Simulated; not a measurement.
# Bi2Ag2K4, PBE: a self-consistent calculation at fixed positions

Program: an electronic-structure code (development build), plane waves with its own PAW datasets. The cell is disordered. It was generated, and needn't be a real material.

## Input

Lengths are in Å, energies in eV and positions fractional. Keys for the starting density, mixing and convergence are left out.

```yaml
crystal:
  lattice:
    - [7.550525, 0.456956, 0.818959]
    - [0.138074, 6.582742, -0.137156]
    - [0.807223, 0.694045, 5.909969]
  atoms:
    - { symbol: Bi, position: [0.053224, 0.628693, 0.539747] }
    - { symbol: Bi, position: [0.875566, 0.413217, 0.244418] }
    - { symbol: Ag, position: [0.117886, 0.736355, 0.994178] }
    - { symbol: Ag, position: [0.440248, 0.425642, 0.453286] }
    - { symbol: K, position: [0.409427, 0.088722, 0.968923] }
    - { symbol: K, position: [0.688197, 0.965673, 0.387419] }
    - { symbol: K, position: [0.625415, 0.576529, 0.873078] }
    - { symbol: K, position: [0.096517, 0.120495, 0.584108] }
kpoints:
  mp_grid: { grid: [3, 3, 3], shift: [0.5, 0.0, 0.5] }
magnetization:
  spin_polarized: false
scf:
  occupations: { method: fermi_dirac }
  lower_state_search: "off"
hamiltonian:
  pseudopotentials: { kind: paw }
  xc: pbe
basis:
  ecutwfc: 420
```

## Result

- Free energy: -46125.0294 eV per cell, -5765.6287 eV per atom (its zero depends on the PAW datasets)
- Energy extrapolated to zero smearing: -46124.9807 eV per cell
- Valence electrons: 104
- k-points at the start of the run: 14
- Spin: not polarised

Electrons near each atom are the smooth valence density's integral over a sphere (radii in Å: Bi 1.40, Ag 1.40, K 1.40). The spheres may overlap, only waves up to 11 Å⁻¹ are summed, and the values aren't ionic charges.

| Atom | Electrons |
|---|---|
| Bi 1 | 12.87 |
| Bi 2 | 12.89 |
| Ag 3 | 17.95 |
| Ag 4 | 17.94 |
| K 5 | 7.83 |
| K 6 | 7.85 |
| K 7 | 7.87 |
| K 8 | 7.89 |

Long-wave Fourier components of the smooth valence density, as the integral over the cell of the density times exp(-iG·r), in electrons:

| h k l | d, Å | Re | Im |
|---|---|---|---|
| 1 0 0 | 7.362 | 10.1 | -9.26 |
| 0 1 0 | 6.543 | -24.4 | 7.97 |
| 0 0 1 | 5.801 | -10.6 | -8.04 |
| 1 0 1 | 5.205 | 15.5 | -3.78 |
| 1 1 0 | 5.034 | 5.96 | 16.5 |
| 1 -1 0 | 4.759 | -7.86 | -20.8 |
| 0 1 1 | 4.527 | 2.80 | 22.8 |
| 1 1 1 | 4.318 | 1.59 | -9.73 |
| 0 1 -1 | 4.176 | 19.3 | 9.42 |
| 1 0 -1 | 4.102 | -5.61 | -2.39 |
| 1 -1 1 | 3.867 | -14.9 | -6.19 |
| 2 0 0 | 3.681 | 19.5 | -11.0 |
| 1 -1 -1 | 3.517 | -23.1 | -24.9 |
| 2 0 1 | 3.514 | 5.08 | -5.45 |

This state isn't known to be the ground state.
